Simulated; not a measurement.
# Cs3Se2O8H, r2SCAN: a self-consistent calculation at fixed positions

Program: an electronic-structure code (development build), plane waves with its own PAW datasets. The cell is a slab in vacuum. It was generated, and needn't be a real material.

## Input

Lengths are in Å, energies in eV and positions fractional. Keys for the starting density, mixing and convergence are left out.

```yaml
crystal:
  lattice:
    - [6.485401, 0.0, 0.0]
    - [2.86373, 7.759282, 0.0]
    - [0.0, 0.0, 13.788867]
  atoms:
    - { symbol: Cs, position: [0.367132, 0.127296, 0.351457] }
    - { symbol: Cs, position: [0.247219, 0.407651, 0.036504] }
    - { symbol: Cs, position: [0.088174, 0.705927, 0.276039] }
    - { symbol: Se, position: [0.564138, 0.820762, 0.125122] }
    - { symbol: Se, position: [0.763405, 0.296335, 0.184406] }
    - { symbol: O, position: [0.519773, 0.396329, 0.234807] }
    - { symbol: O, position: [0.5544, 0.78253, 0.24898] }
    - { symbol: O, position: [0.808562, 0.713169, 0.079337] }
    - { symbol: O, position: [0.773302, 0.340912, 0.062374] }
    - { symbol: O, position: [0.507777, 0.019119, 0.114127] }
    - { symbol: O, position: [0.835805, 0.093519, 0.198623] }
    - { symbol: O, position: [0.365896, 0.769622, 0.077603] }
    - { symbol: O, position: [0.965481, 0.345395, 0.23817] }
    - { symbol: H, position: [0.66001, 0.075917, 0.153724] }
kpoints:
  mp_grid: { grid: [3, 3, 1], shift: [0.0, 0.5, 0.0] }
magnetization:
  spin_polarized: false
scf:
  occupations: { method: cold, width: 0.1103 }
  lower_state_search: "off"
hamiltonian:
  pseudopotentials: { kind: paw }
  xc: r2scan
basis:
  ecutwfc: 500
```

## Result

- Free energy: -32573.6464 eV per cell, -2326.6890 eV per atom (its zero depends on the PAW datasets)
- Energy extrapolated to zero smearing: -32573.6464 eV per cell
- Valence electrons: 108
- k-points at the start of the run: 5
- Spin: not polarised

Electrons near each atom are the smooth valence density's integral over a sphere (radii in Å: Cs 1.40, Se 1.40, O 0.95, H 0.66). The spheres may overlap, only waves up to 11 Å⁻¹ are summed, and the values aren't ionic charges.

| Atom | Electrons |
|---|---|
| Cs 1 | 6.67 |
| Cs 2 | 6.68 |
| Cs 3 | 6.67 |
| Se 4 | 18.41 |
| Se 5 | 18.09 |
| O 6 | 5.76 |
| O 7 | 5.69 |
| O 8 | 5.76 |
| O 9 | 5.65 |
| O 10 | 5.97 |
| O 11 | 5.91 |
| O 12 | 5.79 |
| O 13 | 5.75 |
| H 14 | 0.60 |

Long-wave Fourier components of the smooth valence density, as its integral over the cell times exp(-iG·r), in electrons:

| h k l | d, Å | Re | Im |
|---|---|---|---|
| 0 0 1 | 13.789 | 43.5 | -78.5 |
| 0 1 0 | 7.759 | -0.25 | -3.22 |
| 0 0 2 | 6.894 | -23.1 | -44.9 |
| 0 1 1 | 6.762 | -7.79 | 3.15 |
| 0 1 -1 | 6.762 | 1.21 | 6.86 |
| 1 0 0 | 6.084 | -20.0 | 21.1 |
| 1 1 0 | 5.877 | -4.01 | -13.7 |
| 1 0 1 | 5.566 | 8.59 | 27.9 |
| 1 0 -1 | 5.566 | -30.7 | 1.63 |
| 1 1 1 | 5.406 | -13.0 | -10.9 |
| 1 1 -1 | 5.406 | 9.01 | -7.14 |
| 0 1 2 | 5.154 | 4.45 | 6.99 |
| 0 1 -2 | 5.154 | -5.94 | 11.4 |
| 0 0 3 | 4.596 | -16.8 | -6.71 |

This state isn't known to be the ground state.
